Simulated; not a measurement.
# Y2BOCl2, r2SCAN: a self-consistent calculation at fixed positions

Program: an electronic-structure code (development build), plane waves with its own PAW datasets. The cell is a crystal's, with a point defect. It was generated, and needn't be a real material.

## Input

Lengths are in Å, energies in eV and positions fractional. Keys for the starting density, mixing and convergence are left out.

```yaml
crystal:
  lattice:
    - [3.98864, 0.008279, -0.054606]
    - [0.008279, 4.016754, 0.019551]
    - [-0.092298, 0.033047, 6.799923]
  atoms:
    - { symbol: "Y", position: [0.02776, 0.528293, 0.182526] }
    - { symbol: "Y", position: [0.512674, 0.004064, 0.811165] }
    - { symbol: B, position: [0.986577, 0.986002, 0.006788] }
    - { symbol: O, position: [0.476996, 0.500158, 0.01196] }
    - { symbol: Cl, position: [0.010849, 0.486018, 0.65544] }
    - { symbol: Cl, position: [0.525277, 0.997153, 0.37232] }
kpoints:
  mp_grid: { grid: [5, 5, 3], shift: [0.0, 0.0, 0.0] }
magnetization:
  spin_polarized: false
scf:
  occupations: { method: tetrahedron }
  lower_state_search: "off"
hamiltonian:
  pseudopotentials: { kind: paw }
  xc: r2scan
basis:
  ecutwfc: 500
```

## Result

- Free energy: -10618.0083 eV per cell, -1769.6681 eV per atom (its zero depends on the PAW datasets)
- Valence electrons: 45
- k-points at the start of the run: 38
- Spin: not polarised

Electrons near each atom are the smooth valence density's integral over a sphere (radii in Å: Y 1.40, B 1.15, O 0.95, Cl 1.28). The spheres may overlap, only waves up to 11 Å⁻¹ are summed, and the values aren't ionic charges.

| Atom | Electrons |
|---|---|
| Y 1 | 9.05 |
| Y 2 | 8.90 |
| B 3 | 2.77 |
| O 4 | 5.65 |
| Cl 5 | 6.26 |
| Cl 6 | 6.26 |

Long-wave Fourier components of the smooth valence density, as its integral over the cell times exp(-iG·r), in electrons:

| h k l | d, Å | Re | Im |
|---|---|---|---|
| 0 0 1 | 6.798 | 7.93 | 0.24 |
| 0 1 0 | 4.017 | -2.95 | 0.90 |
| 1 0 0 | 3.987 | -3.07 | -0.80 |
| 1 0 -1 | 3.481 | -1.57 | 3.16 |
| 0 1 1 | 3.473 | -2.42 | 5.57 |
| 0 1 -1 | 3.443 | -5.37 | -4.08 |
| 1 0 1 | 3.399 | -3.07 | -5.28 |
| 0 0 2 | 3.399 | -3.26 | -0.94 |
| 1 1 0 | 2.836 | -10.3 | 3.47 |
| 1 -1 0 | 2.824 | -10.5 | 1.94 |
| 1 -1 -1 | 2.632 | 5.43 | 0.82 |
| 1 1 -1 | 2.629 | 4.03 | 2.40 |
| 1 0 -2 | 2.622 | -2.06 | 11.2 |
| 0 1 2 | 2.607 | -1.93 | 12.1 |

This state isn't known to be the ground state.
